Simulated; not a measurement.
# NNb, PBE: a self-consistent calculation at fixed positions

Program: an electronic-structure code (development build), plane waves with its own PAW datasets. The cell is a crystal's, with a point defect. It was generated, and needn't be a real material.

## Input

Lengths are in Å, energies in eV and positions fractional. Keys for the starting density, mixing and convergence are left out.

```yaml
crystal:
  lattice:
    - [0.10985, 2.411524, 2.436943]
    - [2.403891, 0.125943, 2.42085]
    - [2.387271, 2.378811, 0.142563]
  atoms:
    - { symbol: "N", position: [0.034035, 0.001916, 0.9706] }
    - { symbol: Nb, position: [0.397276, 0.570954, 0.530264] }
kpoints:
  mp_grid: { grid: [7, 7, 7], shift: [0.0, 0.0, 0.0] }
magnetization:
  spin_polarized: false
scf:
  occupations: { method: gaussian, width: 0.1799 }
  lower_state_search: "off"
hamiltonian:
  pseudopotentials: { kind: paw }
  xc: pbe
basis:
  ecutwfc: 420
```

## Result

- Free energy: -4937.4945 eV per cell, -2468.7473 eV per atom (its zero depends on the PAW datasets)
- Energy extrapolated to zero smearing: -4937.4824 eV per cell
- Valence electrons: 18
- k-points at the start of the run: 172
- Spin: not polarised

Electrons near each atom are the smooth valence density's integral over a sphere (radii in Å: N 1.02, Nb 1.40). The spheres may overlap, only waves up to 11 Å⁻¹ are summed, and the values aren't ionic charges.

| Atom | Electrons |
|---|---|
| N 1 | 4.89 |
| Nb 2 | 11.39 |

Long-wave Fourier components of the smooth valence density, as its integral over the cell times exp(-iG·r), in electrons:

| h k l | d, Å | Re | Im |
|---|---|---|---|
| 1 1 1 | 2.851 | -3.12 | -0.21 |
| 1 0 0 | 2.680 | -1.69 | -4.26 |
| 0 1 0 | 2.655 | -2.19 | 2.51 |
| 0 0 1 | 2.631 | -2.67 | 1.68 |
| 1 1 0 | 2.351 | 7.37 | 0.39 |
| 0 1 1 | 2.337 | 6.46 | -2.43 |
| 1 0 1 | 2.327 | 6.92 | 2.05 |
| 2 1 1 | 1.711 | 3.55 | 1.21 |
| 1 2 1 | 1.702 | 3.80 | -1.16 |
| 1 1 2 | 1.681 | 3.84 | -0.24 |
| 1 -1 0 | 1.619 | 2.30 | 1.71 |
| 1 0 -1 | 1.616 | 2.69 | 1.15 |
| 0 1 -1 | 1.602 | 3.35 | -0.80 |
| 2 2 1 | 1.469 | -0.75 | -0.57 |

This state isn't known to be the ground state.
